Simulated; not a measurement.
# Ba2Hg2Bi2Se8, r2SCAN: a self-consistent calculation at fixed positions

Program: an electronic-structure code (development build), plane waves with its own PAW datasets. The cell is a slab in vacuum. It was generated, and needn't be a real material.

## Input

Lengths are in Å, energies in eV and positions fractional. Keys for the starting density, mixing and convergence are left out.

```yaml
crystal:
  lattice:
    - [13.193371, 0.0, 0.0]
    - [-1.455697, -6.460977, 0.0]
    - [0.0, 0.0, 14.409649]
  atoms:
    - { symbol: Ba, position: [0.169754, 0.725469, 0.291402] }
    - { symbol: Ba, position: [0.54882, 0.885445, 0.077884] }
    - { symbol: Hg, position: [0.882507, 0.056066, 0.176253] }
    - { symbol: Hg, position: [0.388796, 0.356457, 0.283017] }
    - { symbol: Bi, position: [0.805618, 0.636525, 0.102726] }
    - { symbol: Bi, position: [0.302291, 0.229033, 0.082415] }
    - { symbol: Se, position: [0.497785, 0.421938, 0.059977] }
    - { symbol: Se, position: [0.693661, 0.696754, 0.212351] }
    - { symbol: Se, position: [0.183251, 0.237851, 0.194984] }
    - { symbol: Se, position: [0.965622, 0.792354, 0.096127] }
    - { symbol: Se, position: [0.917839, 0.340154, 0.300903] }
    - { symbol: Se, position: [0.28754, 0.85539, 0.062128] }
    - { symbol: Se, position: [0.776931, 0.27954, 0.053615] }
    - { symbol: Se, position: [0.402888, 0.881245, 0.276772] }
kpoints:
  mp_grid: { grid: [2, 3, 1], shift: [0.5, 0.5, 0.0] }
magnetization:
  spin_polarized: false
scf:
  occupations: { method: fermi_dirac }
  lower_state_search: "off"
hamiltonian:
  pseudopotentials: { kind: paw }
  xc: r2scan
basis:
  ecutwfc: 500
```

## Result

- Free energy: -108231.3468 eV per cell, -7730.8105 eV per atom (its zero depends on the PAW datasets)
- Energy extrapolated to zero smearing: -108231.1878 eV per cell
- Valence electrons: 218
- k-points at the start of the run: 3
- Spin: not polarised

Electrons near each atom are the smooth valence density's integral over a sphere (radii in Å: Ba 1.40, Hg 1.40, Bi 1.40, Se 1.40). The spheres may overlap, only waves up to 11 Å⁻¹ are summed, and the values aren't ionic charges.

| Atom | Electrons |
|---|---|
| Ba 1 | 7.29 |
| Ba 2 | 7.33 |
| Hg 3 | 18.62 |
| Hg 4 | 18.48 |
| Bi 5 | 13.45 |
| Bi 6 | 13.07 |
| Se 7 | 14.98 |
| Se 8 | 15.21 |
| Se 9 | 15.24 |
| Se 10 | 15.44 |
| Se 11 | 14.85 |
| Se 12 | 15.02 |
| Se 13 | 15.08 |
| Se 14 | 14.84 |

Long-wave Fourier components of the smooth valence density, as its integral over the cell times exp(-iG·r), in electrons:

| h k l | d, Å | Re | Im |
|---|---|---|---|
| 0 0 1 | 14.410 | 92.9 | -152 |
| 1 0 0 | 12.871 | -4.36 | -2.22 |
| 1 0 1 | 9.599 | -7.93 | 9.57 |
| 1 0 -1 | 9.599 | 1.67 | 14.1 |
| 0 0 2 | 7.205 | -32.4 | -79.7 |
| 0 1 0 | 6.461 | -0.22 | -10.2 |
| 2 0 0 | 6.435 | -19.9 | 65.0 |
| 1 -1 0 | 6.362 | 24.8 | -12.3 |
| 1 0 2 | 6.287 | 9.67 | 0.48 |
| 1 0 -2 | 6.287 | -26.5 | 19.0 |
| 0 1 1 | 5.896 | -1.38 | 1.09 |
| 0 1 -1 | 5.896 | 13.9 | 3.02 |
| 2 0 1 | 5.876 | 27.5 | 29.8 |
| 2 0 -1 | 5.876 | -66.1 | 7.41 |

This state isn't known to be the ground state.
